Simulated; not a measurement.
# Ca12O4Ge4, PBE: a self-consistent calculation at fixed positions

Program: an electronic-structure code (development build), plane waves with its own PAW datasets. The cell is a slab in vacuum. It was generated, and needn't be a real material.

## Input

Lengths are in Å, energies in eV and positions fractional. Keys for the starting density, mixing and convergence are left out.

```yaml
crystal:
  lattice:
    - [4.743894, 0.0, 0.0]
    - [-0.062313, 4.704728, 0.0]
    - [0.0, 0.0, 33.66545201]
  atoms:
    - { symbol: Ca, position: [0.52598, 0.011416, 0.32395382] }
    - { symbol: Ca, position: [0.525331, 0.055211, 0.46911812] }
    - { symbol: Ca, position: [0.551844, 0.030378, 0.60157467] }
    - { symbol: Ca, position: [0.587937, 0.052637, 0.74751564] }
    - { symbol: Ca, position: [0.499018, 0.542562, 0.25457853] }
    - { symbol: Ca, position: [0.510606, 0.48579, 0.40032799] }
    - { symbol: Ca, position: [0.539917, 0.536343, 0.52758636] }
    - { symbol: Ca, position: [0.62304, 0.541632, 0.68030988] }
    - { symbol: Ca, position: [0.00769, 0.532748, 0.3278478] }
    - { symbol: Ca, position: [0.015199, 0.502889, 0.45905157] }
    - { symbol: Ca, position: [0.033975, 0.574111, 0.60410328] }
    - { symbol: Ca, position: [0.101297, 0.544286, 0.74609618] }
    - { symbol: O, position: [0.526575, 0.529928, 0.32871667] }
    - { symbol: O, position: [0.594663, 0.51235, 0.45845666] }
    - { symbol: O, position: [0.552135, 0.473859, 0.60777649] }
    - { symbol: O, position: [0.613753, 0.583365, 0.74654747] }
    - { symbol: Ge, position: [0.023225, 0.975289, 0.25248436] }
    - { symbol: Ge, position: [0.002923, 0.02983, 0.39285034] }
    - { symbol: Ge, position: [0.051977, 0.99076, 0.53473153] }
    - { symbol: Ge, position: [0.056604, 0.022625, 0.67589812] }
kpoints:
  mp_grid: { grid: [4, 4, 1], shift: [0.5, 0.5, 0.0] }
magnetization:
  spin_polarized: false
scf:
  occupations: { method: fermi_dirac }
  lower_state_search: "off"
hamiltonian:
  pseudopotentials: { kind: paw }
  xc: pbe
efield:
  axis: 3
  dipole_correction: true
basis:
  ecutwfc: 420
```

## Result

- Free energy: -41268.0323 eV per cell, -2063.4016 eV per atom (its zero depends on the PAW datasets)
- Energy extrapolated to zero smearing: -41267.8950 eV per cell
- Valence electrons: 200
- k-points at the start of the run: 8
- Spin: not polarised

Electrons near each atom are the smooth valence density's integral over a sphere (radii in Å: Ca 1.40, O 0.95, Ge 1.40). The spheres may overlap, only waves up to 11 Å⁻¹ are summed, and the values aren't ionic charges.

| Atom | Electrons |
|---|---|
| Ca 1 | 8.56 |
| Ca 2 | 8.62 |
| Ca 3 | 8.63 |
| Ca 4 | 8.53 |
| Ca 5 | 8.41 |
| Ca 6 | 8.80 |
| Ca 7 | 8.54 |
| Ca 8 | 8.59 |
| Ca 9 | 8.56 |
| Ca 10 | 8.79 |
| Ca 11 | 8.54 |
| Ca 12 | 8.51 |
| O 13 | 5.67 |
| O 14 | 5.80 |
| O 15 | 5.65 |
| O 16 | 5.66 |
| Ge 17 | 12.69 |
| Ge 18 | 12.86 |
| Ge 19 | 12.87 |
| Ge 20 | 12.83 |

Long-wave Fourier components of the smooth valence density, as its integral over the cell times exp(-iG·r), in electrons:

| h k l | d, Å | Re | Im |
|---|---|---|---|
| 0 0 1 | 33.666 | -112 | 0.44 |
| 0 0 2 | 16.833 | -20.9 | 2.71 |
| 0 0 3 | 11.222 | 30.6 | -4.70 |
| 0 0 4 | 8.416 | 21.9 | 1.73 |
| 0 0 5 | 6.733 | -12.9 | 1.53 |
| 0 0 6 | 5.611 | -21.2 | -0.12 |
| 0 0 7 | 4.809 | 4.07 | -3.58 |
| 1 0 0 | 4.744 | -0.16 | 8.54 |
| 0 1 0 | 4.705 | -2.28 | 6.96 |
| 1 0 1 | 4.697 | -3.66 | -8.12 |
| 1 0 -1 | 4.697 | 5.06 | -1.78 |
| 0 1 1 | 4.659 | 1.87 | -3.77 |
| 0 1 -1 | 4.659 | 2.32 | 3.61 |
| 1 0 2 | 4.566 | -2.74 | -4.42 |

This state isn't known to be the ground state.
